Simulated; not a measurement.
# BaBr2, a composed functional: a self-consistent calculation at fixed positions

Program: an electronic-structure code (development build), plane waves with its own PAW datasets. The cell is a known structure type with other elements put in, at an estimated volume. It was generated, and needn't be a real material.

## Input

Lengths are in Å, energies in eV and positions fractional. Keys for the starting density, mixing and convergence are left out.

```yaml
crystal:
  lattice:
    - [0.0, 3.723323, 3.723323]
    - [3.723323, 0.0, 3.723323]
    - [3.723323, 3.723323, 0.0]
  atoms:
    - { symbol: Ba, position: [0.0, 0.0, 0.0] }
    - { symbol: Br, position: [0.25, 0.25, 0.25] }
    - { symbol: Br, position: [0.75, 0.75, 0.75] }
kpoints:
  mp_grid: { grid: [4, 4, 4], shift: [0.0, 0.0, 0.0] }
magnetization:
  spin_polarized: false
scf:
  occupations: { method: methfessel_paxton, width: 0.0459 }
  lower_state_search: "off"
hamiltonian:
  pseudopotentials: { kind: paw }
  xc: { exchange: { slater: 0.71, pbe: 0.29 }, correlation: lyp }
basis:
  ecutwfc: 420
```

## Result

- Free energy: -11167.9600 eV per cell, -3722.6533 eV per atom (its zero depends on the PAW datasets)
- Energy extrapolated to zero smearing: -11167.9600 eV per cell
- Valence electrons: 24
- k-points at the start of the run: 8
- Spin: not polarised

Electrons near each atom are the smooth valence density's integral over a sphere (radii in Å: Ba 1.40, Br 1.40). The spheres may overlap, only waves up to 11 Å⁻¹ are summed, and the values aren't ionic charges.

| Atom | Electrons |
|---|---|
| Ba 1 | 7.34 |
| Br 2 | 6.12 |
| Br 3 | 6.12 |

Long-wave Fourier components of the smooth valence density, as the integral over the cell of the density times exp(-iG·r), in electrons:

| h k l | d, Å | Re | Im |
|---|---|---|---|
| 0 0 1 | 4.299 | 5.58 | 0.00 |
| 0 1 0 | 4.299 | 5.58 | 0.00 |
| 1 0 0 | 4.299 | 5.58 | 0.00 |
| 1 1 1 | 4.299 | 5.58 | 0.00 |
| 0 1 1 | 3.723 | -3.27 | 0.00 |
| 1 0 1 | 3.723 | -3.27 | 0.00 |
| 1 1 0 | 3.723 | -3.27 | 0.00 |
| 0 1 -1 | 2.633 | 6.94 | 0.00 |
| 1 0 -1 | 2.633 | 6.94 | 0.00 |
| 1 1 2 | 2.633 | 6.94 | 0.00 |
| 1 -1 0 | 2.633 | 6.94 | 0.00 |
| 1 2 1 | 2.633 | 6.94 | 0.00 |
| 2 1 1 | 2.633 | 6.94 | 0.00 |
| 0 1 2 | 2.245 | 1.61 | 0.00 |

This state isn't known to be the ground state.
